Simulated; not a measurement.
# AgSbLi2, BLYP: a self-consistent calculation at fixed positions

Program: an electronic-structure code (development build), plane waves with its own PAW datasets. The cell matches entry 1509445 of the Crystallography Open Database, at 1.036 times its volume per atom.

## Input

Lengths are in Å, energies in eV and positions fractional. Keys for the starting density, mixing and convergence are left out.

```yaml
crystal:
  lattice:
    - [0.0, 3.330669, 3.330669]
    - [3.330669, 0.0, 3.330669]
    - [3.330669, 3.330669, 0.0]
  atoms:
    - { symbol: Ag, position: [0.75, 0.75, 0.75] }
    - { symbol: Sb, position: [0.0, 0.0, 0.0] }
    - { symbol: Li, position: [0.25, 0.25, 0.25] }
    - { symbol: Li, position: [0.5, 0.5, 0.5] }
kpoints:
  mp_grid: { grid: [5, 5, 5], shift: [0.0, 0.0, 0.0] }
magnetization:
  spin_polarized: false
scf:
  occupations: { method: fermi_dirac }
  lower_state_search: "off"
hamiltonian:
  pseudopotentials: { kind: paw }
  xc: blyp
basis:
  ecutwfc: 420
```

## Result

- Free energy: -14518.7560 eV per cell, -3629.6890 eV per atom (its zero depends on the PAW datasets)
- Energy extrapolated to zero smearing: -14518.7527 eV per cell
- Valence electrons: 40
- k-points at the start of the run: 10
- Spin: not polarised

Electrons near each atom are the smooth valence density's integral over a sphere (radii in Å: Ag 1.40, Sb 1.40, Li 1.40). The spheres may overlap, only waves up to 11 Å⁻¹ are summed, and the values aren't ionic charges.

| Atom | Electrons |
|---|---|
| Ag 1 | 18.11 |
| Sb 2 | 13.24 |
| Li 3 | 2.64 |
| Li 4 | 2.54 |

Long-wave Fourier components of the smooth valence density, as its integral over the cell times exp(-iG·r), in electrons:

| h k l | d, Å | Re | Im |
|---|---|---|---|
| 0 1 0 | 3.846 | 8.63 | 12.6 |
| 1 0 0 | 3.846 | 8.63 | 12.6 |
| 0 0 1 | 3.846 | 8.63 | 12.6 |
| 1 1 1 | 3.846 | 8.63 | -12.6 |
| 1 1 0 | 3.331 | -3.88 | 0.00 |
| 0 1 1 | 3.331 | -3.88 | 0.00 |
| 1 0 1 | 3.331 | -3.88 | 0.00 |
| 1 -1 0 | 2.355 | 20.4 | 0.00 |
| 0 1 -1 | 2.355 | 20.4 | 0.00 |
| 1 0 -1 | 2.355 | 20.4 | 0.00 |
| 1 2 1 | 2.355 | 20.4 | 0.00 |
| 2 1 1 | 2.355 | 20.4 | 0.00 |
| 1 1 2 | 2.355 | 20.4 | 0.00 |
| 0 2 1 | 2.009 | 4.33 | -6.88 |

This state isn't known to be the ground state.
